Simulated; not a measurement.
# Be2Se2, a composed functional: a self-consistent calculation at fixed positions

Program: an electronic-structure code (development build), plane waves with its own PAW datasets. The cell is strained, with displaced atoms. It was generated, and needn't be a real material.

## Input

Lengths are in Å, energies in eV and positions fractional. Keys for the starting density, mixing and convergence are left out.

```yaml
crystal:
  lattice:
    - [-2.513476, 5.036156, 2.526219]
    - [2.523902, 0.003142, 2.530361]
    - [2.52611, 2.523928, 0.000934]
  atoms:
    - { symbol: Be, position: [0.008892, 0.99854, 0.011501] }
    - { symbol: Be, position: [0.501033, 0.490429, 0.017646] }
    - { symbol: Se, position: [0.117317, 0.37343, 0.259696] }
    - { symbol: Se, position: [0.625647, 0.887334, 0.23931] }
kpoints:
  mp_grid: { grid: [3, 6, 6], shift: [0.5, 0.0, 0.0] }
magnetization:
  spin_polarized: false
scf:
  occupations: { method: fermi_dirac }
  lower_state_search: "off"
hamiltonian:
  pseudopotentials: { kind: paw }
  xc: { exchange: r2scan, correlation: pbe }
basis:
  ecutwfc: 500
```

## Result

- Free energy: -11146.0164 eV per cell, -2786.5041 eV per atom (its zero depends on the PAW datasets)
- Energy extrapolated to zero smearing: -11146.0164 eV per cell
- Valence electrons: 36
- k-points at the start of the run: 56
- Spin: not polarised

Electrons near each atom are the smooth valence density's integral over a sphere (radii in Å: Be 1.31, Se 1.40). The spheres may overlap, only waves up to 11 Å⁻¹ are summed, and the values aren't ionic charges.

| Atom | Electrons |
|---|---|
| Be 1 | 2.35 |
| Be 2 | 2.26 |
| Se 3 | 15.43 |
| Se 4 | 15.40 |

Long-wave Fourier components of the smooth valence density, as its integral over the cell times exp(-iG·r), in electrons:

| h k l | d, Å | Re | Im |
|---|---|---|---|
| 1 0 0 | 5.820 | 0.50 | 0.48 |
| 0 1 0 | 3.049 | 0.67 | -0.73 |
| 0 1 1 | 3.046 | 0.33 | 0.30 |
| 1 0 1 | 3.043 | -0.60 | 0.57 |
| 1 1 1 | 2.918 | 1.21 | 21.4 |
| 0 0 1 | 2.916 | 1.09 | -21.6 |
| 1 -1 0 | 2.913 | -0.18 | 21.4 |
| 2 0 0 | 2.910 | 1.97 | -21.5 |
| 1 1 0 | 2.529 | -18.7 | 0.23 |
| 1 -1 -1 | 2.522 | -18.6 | -1.00 |
| 2 0 1 | 2.520 | -18.6 | -1.02 |
| 2 1 1 | 2.318 | -0.39 | 0.38 |
| 1 0 -1 | 2.317 | -1.14 | 1.11 |
| 2 -1 0 | 2.311 | -0.09 | 0.10 |

This state isn't known to be the ground state.
